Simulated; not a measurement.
# Ag4S4, BLYP: a self-consistent calculation at fixed positions

Program: an electronic-structure code (development build), plane waves with its own PAW datasets. The cell is a known structure type with other elements put in, then strained and with its atoms displaced. It was generated, and needn't be a real material.

## Input

Lengths are in Å, energies in eV and positions fractional. Keys for the starting density, mixing and convergence are left out.

```yaml
crystal:
  lattice:
    - [-3.411976, 3.583378, 2.948451]
    - [3.537758, -3.693706, 3.218966]
    - [3.344239, 3.625969, -3.074856]
  atoms:
    - { symbol: Ag, position: [0.234831, 0.20387, 0.948846] }
    - { symbol: Ag, position: [0.783458, 0.749807, 0.991521] }
    - { symbol: Ag, position: [0.705752, 0.236104, 0.463344] }
    - { symbol: Ag, position: [0.212036, 0.742457, 0.503807] }
    - { symbol: S, position: [0.705681, 0.179302, 0.834399] }
    - { symbol: S, position: [0.183459, 0.310558, 0.530242] }
    - { symbol: S, position: [0.305555, 0.777762, 0.196399] }
    - { symbol: S, position: [0.790654, 0.684911, 0.515659] }
kpoints:
  mp_grid: { grid: [4, 4, 4], shift: [0.0, 0.5, 0.5] }
magnetization:
  spin_polarized: false
scf:
  occupations: { method: gaussian, width: 0.0333 }
  lower_state_search: "off"
hamiltonian:
  pseudopotentials: { kind: paw }
  xc: blyp
basis:
  ecutwfc: 420
```

## Result

- Free energy: -34044.3528 eV per cell, -4255.5441 eV per atom (its zero depends on the PAW datasets)
- Energy extrapolated to zero smearing: -34044.3505 eV per cell
- Valence electrons: 100
- k-points at the start of the run: 32
- Spin: not polarised

Electrons near each atom are the smooth valence density's integral over a sphere (radii in Å: Ag 1.40, S 1.32). The spheres may overlap, only waves up to 11 Å⁻¹ are summed, and the values aren't ionic charges.

| Atom | Electrons |
|---|---|
| Ag 1 | 17.89 |
| Ag 2 | 17.85 |
| Ag 3 | 18.37 |
| Ag 4 | 18.59 |
| S 5 | 5.27 |
| S 6 | 5.18 |
| S 7 | 5.66 |
| S 8 | 5.33 |

Long-wave Fourier components of the smooth valence density, as its integral over the cell times exp(-iG·r), in electrons:

| h k l | d, Å | Re | Im |
|---|---|---|---|
| 1 -1 0 | 5.020 | -2.13 | -10.7 |
| 0 0 1 | 4.930 | -5.39 | 3.59 |
| 0 1 -1 | 4.765 | 0.43 | -1.11 |
| 0 1 0 | 4.685 | 4.43 | 0.98 |
| 1 0 0 | 4.604 | 4.37 | -0.12 |
| 1 0 -1 | 4.498 | 0.35 | -0.96 |
| 1 -1 1 | 3.603 | 46.7 | 8.80 |
| 1 -1 -1 | 3.438 | 45.2 | -8.81 |
| 1 1 -1 | 3.080 | -40.2 | -0.85 |
| 1 -2 1 | 2.911 | 5.20 | -2.39 |
| 1 -2 0 | 2.848 | -3.01 | -1.01 |
| 0 1 -2 | 2.831 | -13.9 | -0.34 |
| 1 0 1 | 2.804 | 4.08 | 2.80 |
| 2 -1 0 | 2.793 | 9.54 | -0.52 |

This state isn't known to be the ground state.
